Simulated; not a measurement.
# Li4Se8Ga4, r2SCAN: a self-consistent calculation at fixed positions

Program: an electronic-structure code (development build), plane waves with its own PAW datasets. The cell is strained, with displaced atoms. It was generated, and needn't be a real material.

## Input

Lengths are in Å, energies in eV and positions fractional. Keys for the starting density, mixing and convergence are left out.

```yaml
crystal:
  lattice:
    - [6.630171, 0.149959, -0.257417]
    - [0.180798, 8.103724, 0.10346]
    - [-0.246227, 0.082082, 6.524315]
  atoms:
    - { symbol: Li, position: [0.395885, 0.911038, 0.115207] }
    - { symbol: Li, position: [0.605822, 0.102816, 0.645377] }
    - { symbol: Li, position: [0.121251, 0.378108, 0.624902] }
    - { symbol: Li, position: [0.900372, 0.652579, 0.11864] }
    - { symbol: Se, position: [0.883487, 0.637502, 0.51276] }
    - { symbol: Se, position: [0.094689, 0.375404, 0.97771] }
    - { symbol: Se, position: [0.580178, 0.1232, 0.965138] }
    - { symbol: Se, position: [0.393215, 0.82999, 0.51319] }
    - { symbol: Se, position: [0.076309, 0.854607, 0.95396] }
    - { symbol: Se, position: [0.920539, 0.096576, 0.468073] }
    - { symbol: Se, position: [0.445388, 0.387461, 0.490181] }
    - { symbol: Se, position: [0.575237, 0.623952, 0.004064] }
    - { symbol: Ga, position: [0.045871, 0.89624, 0.607759] }
    - { symbol: Ga, position: [0.910809, 0.148083, 0.159452] }
    - { symbol: Ga, position: [0.42954, 0.357661, 0.14027] }
    - { symbol: Ga, position: [0.572896, 0.622383, 0.622042] }
kpoints:
  mp_grid: { grid: [3, 3, 3], shift: [0.0, 0.5, 0.0] }
magnetization:
  spin_polarized: false
scf:
  occupations: { method: methfessel_paxton, width: 0.0445 }
  lower_state_search: "off"
hamiltonian:
  pseudopotentials: { kind: paw }
  xc: r2scan
basis:
  ecutwfc: 500
```

## Result

- Free energy: -59817.7046 eV per cell, -3738.6065 eV per atom (its zero depends on the PAW datasets)
- Energy extrapolated to zero smearing: -59817.7046 eV per cell
- Valence electrons: 192
- k-points at the start of the run: 14
- Spin: not polarised

Electrons near each atom are the smooth valence density's integral over a sphere (radii in Å: Li 1.40, Se 1.40, Ga 1.40). The spheres may overlap, only waves up to 11 Å⁻¹ are summed, and the values aren't ionic charges.

| Atom | Electrons |
|---|---|
| Li 1 | 2.87 |
| Li 2 | 3.07 |
| Li 3 | 2.87 |
| Li 4 | 3.02 |
| Se 5 | 15.26 |
| Se 6 | 15.10 |
| Se 7 | 15.20 |
| Se 8 | 15.37 |
| Se 9 | 15.18 |
| Se 10 | 15.83 |
| Se 11 | 15.31 |
| Se 12 | 15.13 |
| Ga 13 | 12.80 |
| Ga 14 | 12.28 |
| Ga 15 | 12.14 |
| Ga 16 | 12.69 |

Long-wave Fourier components of the smooth valence density, as the integral over the cell of the density times exp(-iG·r), in electrons:

| h k l | d, Å | Re | Im |
|---|---|---|---|
| 0 1 0 | 8.095 | -1.62 | 4.63 |
| 1 0 0 | 6.611 | -2.38 | 4.35 |
| 0 0 1 | 6.508 | -3.88 | 4.61 |
| 1 1 0 | 5.241 | 29.7 | 3.11 |
| 0 1 1 | 5.143 | -24.2 | -20.1 |
| 1 -1 0 | 5.008 | 29.4 | -0.27 |
| 0 1 -1 | 5.004 | 21.0 | -22.7 |
| 1 0 -1 | 4.828 | -4.24 | -4.50 |
| 1 0 1 | 4.468 | 0.65 | -3.63 |
| 1 1 -1 | 4.171 | -16.6 | 14.7 |
| 1 -1 -1 | 4.123 | -22.4 | 8.83 |
| 0 2 0 | 4.048 | -6.38 | -1.77 |
| 1 1 1 | 3.998 | -8.85 | 5.30 |
| 1 -1 1 | 3.831 | -1.26 | 2.42 |

This state isn't known to be the ground state.
